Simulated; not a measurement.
# Ca8In4, r2SCAN: a self-consistent calculation at fixed positions

Program: an electronic-structure code (development build), plane waves with its own PAW datasets. The cell is a slab in vacuum. It was generated, and needn't be a real material.

## Input

Lengths are in Å, energies in eV and positions fractional. Keys for the starting density, mixing and convergence are left out.

```yaml
crystal:
  lattice:
    - [5.466906, 0.0, 0.0]
    - [0.006372, 10.162333, 0.0]
    - [0.0, 0.0, 16.887552]
  atoms:
    - { symbol: Ca, position: [0.228792, 0.693812, 0.003516] }
    - { symbol: Ca, position: [0.725504, 0.206681, 0.215272] }
    - { symbol: Ca, position: [0.217725, 0.80132, 0.23219] }
    - { symbol: Ca, position: [0.817718, 0.285019, 0.432138] }
    - { symbol: In, position: [0.299575, 0.38835, 0.105046] }
    - { symbol: In, position: [0.834846, 0.870026, 0.100561] }
    - { symbol: In, position: [0.209877, 0.128629, 0.315029] }
    - { symbol: In, position: [0.756281, 0.566754, 0.35992] }
    - { symbol: Ca, position: [0.203405, 0.039, 0.078829] }
    - { symbol: Ca, position: [0.669588, 0.574049, 0.146081] }
    - { symbol: Ca, position: [0.275549, 0.404995, 0.291697] }
    - { symbol: Ca, position: [0.779049, 0.946864, 0.362336] }
kpoints:
  mp_grid: { grid: [4, 2, 1], shift: [0.5, 0.0, 0.0] }
magnetization:
  spin_polarized: false
scf:
  occupations: { method: fermi_dirac }
  lower_state_search: "off"
hamiltonian:
  pseudopotentials: { kind: paw }
  xc: r2scan
basis:
  ecutwfc: 500
```

## Result

- Free energy: -37018.9868 eV per cell, -3084.9156 eV per atom (its zero depends on the PAW datasets)
- Energy extrapolated to zero smearing: -37018.7941 eV per cell
- Valence electrons: 132
- k-points at the start of the run: 4
- Spin: not polarised

Electrons near each atom are the smooth valence density's integral over a sphere (radii in Å: Ca 1.40, In 1.40). The spheres may overlap, only waves up to 11 Å⁻¹ are summed, and the values aren't ionic charges.

| Atom | Electrons |
|---|---|
| Ca 1 | 8.28 |
| Ca 2 | 8.33 |
| Ca 3 | 8.31 |
| Ca 4 | 8.32 |
| In 5 | 11.43 |
| In 6 | 11.53 |
| In 7 | 11.53 |
| In 8 | 11.36 |
| Ca 9 | 8.39 |
| Ca 10 | 8.38 |
| Ca 11 | 8.43 |
| Ca 12 | 8.30 |

Long-wave Fourier components of the smooth valence density, as its integral over the cell times exp(-iG·r), in electrons:

| h k l | d, Å | Re | Im |
|---|---|---|---|
| 0 0 1 | 16.888 | 16.9 | -89.6 |
| 0 1 0 | 10.162 | -1.74 | -3.64 |
| 0 1 1 | 8.707 | -5.84 | 17.0 |
| 0 1 -1 | 8.707 | 9.63 | 16.4 |
| 0 0 2 | 8.444 | -12.7 | -4.87 |
| 0 1 2 | 6.495 | 8.30 | 7.82 |
| 0 1 -2 | 6.495 | -10.1 | 10.8 |
| 0 0 3 | 5.629 | 16.3 | -26.1 |
| 1 0 0 | 5.467 | 8.61 | -1.88 |
| 1 0 1 | 5.201 | -1.63 | -25.0 |
| 1 0 -1 | 5.201 | -3.10 | -17.6 |
| 0 2 0 | 5.081 | 2.52 | 3.72 |
| 0 1 3 | 4.924 | 5.76 | 4.05 |
| 0 1 -3 | 4.924 | 1.78 | 3.35 |

This state isn't known to be the ground state.
